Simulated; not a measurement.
# GeCsI3, r2SCAN: a self-consistent calculation at fixed positions

Program: an electronic-structure code (development build), plane waves with its own PAW datasets. The cell is a known structure type with other elements put in, then strained and with its atoms displaced. It was generated, and needn't be a real material.

## Input

Lengths are in Å, energies in eV and positions fractional. Keys for the starting density, mixing and convergence are left out.

```yaml
crystal:
  lattice:
    - [6.06856, 0.087387, -0.035115]
    - [0.087387, 6.185265, -0.085351]
    - [-0.035115, -0.085351, 6.060886]
  atoms:
    - { symbol: Ge, position: [0.993583, 0.018816, 0.976216] }
    - { symbol: Cs, position: [0.516073, 0.507035, 0.498614] }
    - { symbol: I, position: [0.503709, 0.99706, 0.96422] }
    - { symbol: I, position: [0.99012, 0.497539, 0.992098] }
    - { symbol: I, position: [0.004315, 0.983442, 0.491015] }
kpoints:
  mp_grid: { grid: [3, 3, 3], shift: [0.0, 0.0, 0.0] }
magnetization:
  spin_polarized: false
scf:
  occupations: { method: fermi_dirac }
  lower_state_search: "off"
hamiltonian:
  pseudopotentials: { kind: paw }
  xc: r2scan
basis:
  ecutwfc: 500
```

## Result

- Free energy: -32577.5782 eV per cell, -6515.5156 eV per atom (its zero depends on the PAW datasets)
- Energy extrapolated to zero smearing: -32577.5782 eV per cell
- Valence electrons: 74
- k-points at the start of the run: 14
- Spin: not polarised

Electrons near each atom are the smooth valence density's integral over a sphere (radii in Å: Ge 1.40, Cs 1.40, I 1.40). The spheres may overlap, only waves up to 11 Å⁻¹ are summed, and the values aren't ionic charges.

| Atom | Electrons |
|---|---|
| Ge 1 | 12.37 |
| Cs 2 | 6.66 |
| I 3 | 15.07 |
| I 4 | 15.06 |
| I 5 | 15.07 |

Long-wave Fourier components of the smooth valence density, as its integral over the cell times exp(-iG·r), in electrons:

| h k l | d, Å | Re | Im |
|---|---|---|---|
| 0 1 0 | 6.182 | 20.5 | 0.42 |
| 1 0 0 | 6.066 | 20.6 | 2.02 |
| 0 0 1 | 6.059 | 20.1 | 4.97 |
| 1 1 0 | 4.392 | 3.16 | -1.58 |
| 0 1 -1 | 4.388 | 2.59 | -6.10 |
| 1 0 -1 | 4.311 | 3.55 | 2.66 |
| 1 -1 0 | 4.270 | 2.96 | -0.26 |
| 0 1 1 | 4.268 | 2.99 | 0.36 |
| 1 0 1 | 4.264 | 3.15 | 0.12 |
| 1 1 -1 | 3.604 | -28.5 | 0.35 |
| 1 1 1 | 3.510 | -27.4 | -4.20 |
| 1 -1 1 | 3.509 | -28.1 | 0.99 |
| 1 -1 -1 | 3.472 | -27.0 | 5.49 |
| 0 2 0 | 3.091 | 43.4 | 0.31 |

This state isn't known to be the ground state.
